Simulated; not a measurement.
# Lu2V2O8, r2SCAN: a self-consistent calculation at fixed positions

Program: an electronic-structure code (development build), plane waves with its own PAW datasets. The cell matches entry 9013523 of the Crystallography Open Database, at 0.973 times its volume per atom.

## Input

Lengths are in Å, energies in eV and positions fractional. Keys for the starting density, mixing and convergence are left out.

```yaml
crystal:
  lattice:
    - [-3.48457862, 3.48457862, 3.10327635]
    - [3.48457862, -3.48457862, 3.10327635]
    - [3.48457862, 3.48457862, -3.10327635]
  atoms:
    - { symbol: Lu, position: [0.875, 0.125, 0.75] }
    - { symbol: Lu, position: [0.125, 0.875, 0.25] }
    - { symbol: V, position: [0.625, 0.375, 0.25] }
    - { symbol: V, position: [0.375, 0.625, 0.75] }
    - { symbol: O, position: [0.6449, 0.2076, 0.4373] }
    - { symbol: O, position: [0.2076, 0.2703, 0.5627] }
    - { symbol: O, position: [0.2703, 0.2076, 0.0627] }
    - { symbol: O, position: [0.2076, 0.6449, 0.9373] }
    - { symbol: O, position: [0.3551, 0.7924, 0.5627] }
    - { symbol: O, position: [0.7924, 0.3551, 0.0627] }
    - { symbol: O, position: [0.7297, 0.7924, 0.9373] }
    - { symbol: O, position: [0.7924, 0.7297, 0.4373] }
kpoints:
  mp_grid: { grid: [4, 4, 4], shift: [0.5, 0.5, 0.5] }
magnetization:
  spin_polarized: false
scf:
  occupations: { method: cold, width: 0.0103 }
  lower_state_search: "off"
hamiltonian:
  pseudopotentials: { kind: paw }
  xc: r2scan
basis:
  ecutwfc: 500
```

## Result

- Free energy: -39888.1364 eV per cell, -3324.0114 eV per atom (its zero depends on the PAW datasets)
- Energy extrapolated to zero smearing: -39888.1364 eV per cell
- Valence electrons: 124
- k-points at the start of the run: 11
- Spin: not polarised

Electrons near each atom are the smooth valence density's integral over a sphere (radii in Å: Lu 1.40, V 1.40, O 0.95). The spheres may overlap, only waves up to 11 Å⁻¹ are summed, and the values aren't ionic charges.

| Atom | Electrons |
|---|---|
| Lu 1 | 22.91 |
| Lu 2 | 22.91 |
| V 3 | 15.46 |
| V 4 | 15.46 |
| O 5 | 5.83 |
| O 6 | 5.83 |
| O 7 | 5.83 |
| O 8 | 5.83 |
| O 9 | 5.83 |
| O 10 | 5.83 |
| O 11 | 5.83 |
| O 12 | 5.83 |

Long-wave Fourier components of the smooth valence density, as its integral over the cell times exp(-iG·r), in electrons:

| h k l | d, Å | Re | Im |
|---|---|---|---|
| 0 1 0 | 4.635 | 12.4 | 0.00 |
| 0 1 -1 | 4.635 | -12.4 | 0.00 |
| 1 0 0 | 4.635 | 12.4 | 0.00 |
| 1 0 -1 | 4.635 | 12.4 | 0.00 |
| 1 -1 1 | 3.485 | -60.6 | 0.00 |
| 1 -1 -1 | 3.485 | 60.6 | 0.00 |
| 0 1 1 | 2.785 | 2.77 | 0.00 |
| 0 1 -2 | 2.785 | -2.77 | 0.00 |
| 1 0 1 | 2.785 | -2.77 | 0.00 |
| 1 0 -2 | 2.785 | -2.77 | 0.00 |
| 1 -2 0 | 2.785 | -2.77 | 0.00 |
| 1 -2 1 | 2.785 | -2.77 | 0.00 |
| 2 -1 0 | 2.785 | -2.77 | 0.00 |
| 2 -1 -1 | 2.785 | 2.77 | 0.00 |

This state isn't known to be the ground state.
